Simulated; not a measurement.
# P2Sr2Ag2, a composed functional: a self-consistent calculation at fixed positions

Program: an electronic-structure code (development build), plane waves with its own PAW datasets. The cell is strained, with displaced atoms. It was generated, and needn't be a real material.

## Input

Lengths are in Å, energies in eV and positions fractional. Keys for the starting density, mixing and convergence are left out.

```yaml
crystal:
  lattice:
    - [4.542031, -0.005079, 0.055901]
    - [-2.275414, 3.861451, 0.039144]
    - [0.104347, 0.144616, 8.454319]
  atoms:
    - { symbol: P, position: [0.272157, 0.621052, 0.251727] }
    - { symbol: P, position: [0.731432, 0.307396, 0.745944] }
    - { symbol: Sr, position: [0.954901, 0.971939, 0.011188] }
    - { symbol: Sr, position: [0.959626, 0.044362, 0.522391] }
    - { symbol: Ag, position: [0.368791, 0.739351, 0.788079] }
    - { symbol: Ag, position: [0.653282, 0.318158, 0.21163] }
kpoints:
  mp_grid: { grid: [5, 5, 2], shift: [0.0, 0.0, 0.0] }
magnetization:
  spin_polarized: false
scf:
  occupations: { method: fermi_dirac }
  lower_state_search: "off"
hamiltonian:
  pseudopotentials: { kind: paw }
  xc: { exchange: { pbe: 0.23, slater: 0.77 }, correlation: lda }
basis:
  ecutwfc: 420
```

## Result

- Free energy: -23432.1453 eV per cell, -3905.3575 eV per atom (its zero depends on the PAW datasets)
- Energy extrapolated to zero smearing: -23432.1396 eV per cell
- Valence electrons: 68
- k-points at the start of the run: 26
- Spin: not polarised

Electrons near each atom are the smooth valence density's integral over a sphere (radii in Å: P 1.39, Sr 1.40, Ag 1.40). The spheres may overlap, only waves up to 11 Å⁻¹ are summed, and the values aren't ionic charges.

| Atom | Electrons |
|---|---|
| P 1 | 4.42 |
| P 2 | 4.67 |
| Sr 3 | 8.08 |
| Sr 4 | 8.06 |
| Ag 5 | 18.27 |
| Ag 6 | 18.16 |

Long-wave Fourier components of the smooth valence density, as the integral over the cell of the density times exp(-iG·r), in electrons:

| h k l | d, Å | Re | Im |
|---|---|---|---|
| 0 0 1 | 8.449 | 8.46 | 0.60 |
| 0 0 2 | 4.224 | -20.8 | -2.85 |
| 1 -1 0 | 3.918 | -10.7 | 2.77 |
| 1 0 0 | 3.908 | -7.56 | 4.56 |
| 0 1 0 | 3.857 | 1.45 | -0.05 |
| 1 0 1 | 3.601 | 11.9 | -0.60 |
| 1 -1 1 | 3.560 | -22.0 | -5.58 |
| 0 1 1 | 3.555 | -23.0 | 8.88 |
| 1 -1 -1 | 3.550 | 15.7 | 0.24 |
| 1 0 -1 | 3.496 | -20.2 | 1.49 |
| 0 1 -1 | 3.464 | 20.1 | -3.21 |
| 1 0 2 | 2.926 | 32.2 | -1.08 |
| 0 1 2 | 2.899 | 4.22 | -0.72 |
| 1 -1 2 | 2.878 | 14.9 | 0.91 |

This state isn't known to be the ground state.
